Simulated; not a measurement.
# Gd4In2Ge4, BLYP: a self-consistent calculation at fixed positions

Program: an electronic-structure code (development build), plane waves with its own PAW datasets. The cell is a slab in vacuum. It was generated, and needn't be a real material.

## Input

Lengths are in Å, energies in eV and positions fractional. Keys for the starting density, mixing and convergence are left out.

```yaml
crystal:
  lattice:
    - [7.484851, 0.0, 0.0]
    - [-0.013408, 4.344367, 0.0]
    - [0.0, 0.0, 14.817233]
  atoms:
    - { symbol: Gd, position: [0.679268, 0.480686, 0.379103] }
    - { symbol: Gd, position: [0.165611, 0.498824, 0.431763] }
    - { symbol: Gd, position: [0.359785, 0.555674, 0.197252] }
    - { symbol: Gd, position: [0.819687, 0.484339, 0.125228] }
    - { symbol: In, position: [0.002095, 0.971402, 0.281888] }
    - { symbol: In, position: [0.488045, 0.026254, 0.014385] }
    - { symbol: Ge, position: [0.866873, 0.000531, 0.474297] }
    - { symbol: Ge, position: [0.392358, 0.97568, 0.350161] }
    - { symbol: Ge, position: [0.135595, 0.997401, 0.081005] }
    - { symbol: Ge, position: [0.608697, 0.044293, 0.232355] }
kpoints:
  mp_grid: { grid: [3, 4, 1], shift: [0.0, 0.5, 0.0] }
magnetization:
  spin_polarized: false
scf:
  occupations: { method: fermi_dirac }
  lower_state_search: "off"
hamiltonian:
  pseudopotentials: { kind: paw }
  xc: blyp
basis:
  ecutwfc: 420
```

## Result

- Free energy: -65838.7191 eV per cell, -6583.8719 eV per atom (its zero depends on the PAW datasets)
- Energy extrapolated to zero smearing: -65838.0107 eV per cell
- Valence electrons: 154
- k-points at the start of the run: 6
- Spin: not polarised

Electrons near each atom are the smooth valence density's integral over a sphere (radii in Å: Gd 1.40, In 1.40, Ge 1.40). The spheres may overlap, only waves up to 11 Å⁻¹ are summed, and the values aren't ionic charges.

| Atom | Electrons |
|---|---|
| Gd 1 | 15.87 |
| Gd 2 | 15.83 |
| Gd 3 | 15.87 |
| Gd 4 | 15.78 |
| In 5 | 11.50 |
| In 6 | 11.35 |
| Ge 7 | 12.80 |
| Ge 8 | 13.10 |
| Ge 9 | 12.74 |
| Ge 10 | 13.16 |

Long-wave Fourier components of the smooth valence density, as its integral over the cell times exp(-iG·r), in electrons:

| h k l | d, Å | Re | Im |
|---|---|---|---|
| 0 0 1 | 14.817 | -8.59 | -95.5 |
| 1 0 0 | 7.485 | -5.04 | 1.82 |
| 0 0 2 | 7.409 | 1.69 | 7.43 |
| 1 0 1 | 6.681 | -10.0 | 3.37 |
| 1 0 -1 | 6.681 | -11.7 | -13.6 |
| 1 0 2 | 5.265 | 16.8 | -7.08 |
| 1 0 -2 | 5.265 | 15.0 | 5.63 |
| 0 0 3 | 4.939 | -3.50 | -31.0 |
| 0 1 0 | 4.344 | 12.2 | 0.46 |
| 0 1 1 | 4.169 | 11.0 | -3.18 |
| 0 1 -1 | 4.169 | 6.68 | 0.63 |
| 1 0 3 | 4.122 | -20.0 | -23.6 |
| 1 0 -3 | 4.122 | -16.3 | 9.80 |
| 1 -1 0 | 3.762 | -9.63 | -5.20 |

This state isn't known to be the ground state.
